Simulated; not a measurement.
# InAg2I4, a composed functional: a self-consistent calculation at fixed positions

Program: an electronic-structure code (development build), plane waves with its own PAW datasets. The cell is a known structure type with other elements put in, at an estimated volume. It was generated, and needn't be a real material.

## Input

Lengths are in Å, energies in eV and positions fractional. Keys for the starting density, mixing and convergence are left out.

```yaml
crystal:
  lattice:
    - [6.304952, 0.0, 0.0]
    - [0.0, 6.304952, 0.0]
    - [0.0, 0.0, 6.304952]
  atoms:
    - { symbol: In, position: [0.0, 0.0, 0.0] }
    - { symbol: Ag, position: [0.0, 0.5, 0.5] }
    - { symbol: Ag, position: [0.5, 0.0, 0.5] }
    - { symbol: I, position: [0.27, 0.27, 0.225] }
    - { symbol: I, position: [0.27, 0.73, 0.775] }
    - { symbol: I, position: [0.73, 0.73, 0.225] }
    - { symbol: I, position: [0.73, 0.27, 0.775] }
kpoints:
  mp_grid: { grid: [2, 2, 2], shift: [0, 0, 0] }
magnetization:
  spin_polarized: false
scf:
  occupations: { method: methfessel_paxton, width: 0.2174 }
hamiltonian:
  pseudopotentials: { kind: paw }
  xc: { preset: r2scan0, exx: 0.354 }
total_charge: 2
basis:
  ecutwfc: 500
```

## Result

The hybrid ran on the mesh above. Its free energy and density were then corrected to a 3×3×3 mesh, by adding the change that an r2SCAN run showed between the two meshes.

- Free energy: -50945.8533 eV per cell, -7277.9790 eV per atom (its zero depends on the PAW datasets)
- Valence electrons: 117
- k-points at the start of the run: 6
- Spin: not polarised

Electrons near each atom are the smooth valence density's integral over a sphere (radii in Å: In 1.40, Ag 1.40, I 1.40). The spheres may overlap, only waves up to 11 Å⁻¹ are summed, and the values aren't ionic charges.

| Atom | Electrons |
|---|---|
| In 1 | 11.20 |
| Ag 2 | 17.90 |
| Ag 3 | 17.90 |
| I 4 | 14.97 |
| I 5 | 14.97 |
| I 6 | 14.97 |
| I 7 | 14.97 |

Long-wave Fourier components of the smooth valence density, as its integral over the cell times exp(-iG·r), in electrons:

| h k l | d, Å | Re | Im |
|---|---|---|---|
| 0 0 1 | 6.305 | -13.9 | 0.00 |
| 0 1 0 | 6.305 | 3.62 | 0.00 |
| 1 0 0 | 6.305 | 3.62 | 0.00 |
| 0 1 1 | 4.458 | 8.49 | 0.00 |
| 0 1 -1 | 4.458 | 8.49 | 0.00 |
| 1 0 1 | 4.458 | 8.49 | 0.00 |
| 1 0 -1 | 4.458 | 8.49 | 0.00 |
| 1 1 0 | 4.458 | -20.6 | 0.00 |
| 1 -1 0 | 4.458 | -20.6 | 0.00 |
| 1 1 1 | 3.640 | 37.2 | 45.3 |
| 1 1 -1 | 3.640 | 37.2 | -45.3 |
| 1 -1 1 | 3.640 | 37.2 | -45.3 |
| 1 -1 -1 | 3.640 | 37.2 | 45.3 |
| 0 0 2 | 3.152 | -5.69 | 0.00 |

This state isn't known to be the ground state.
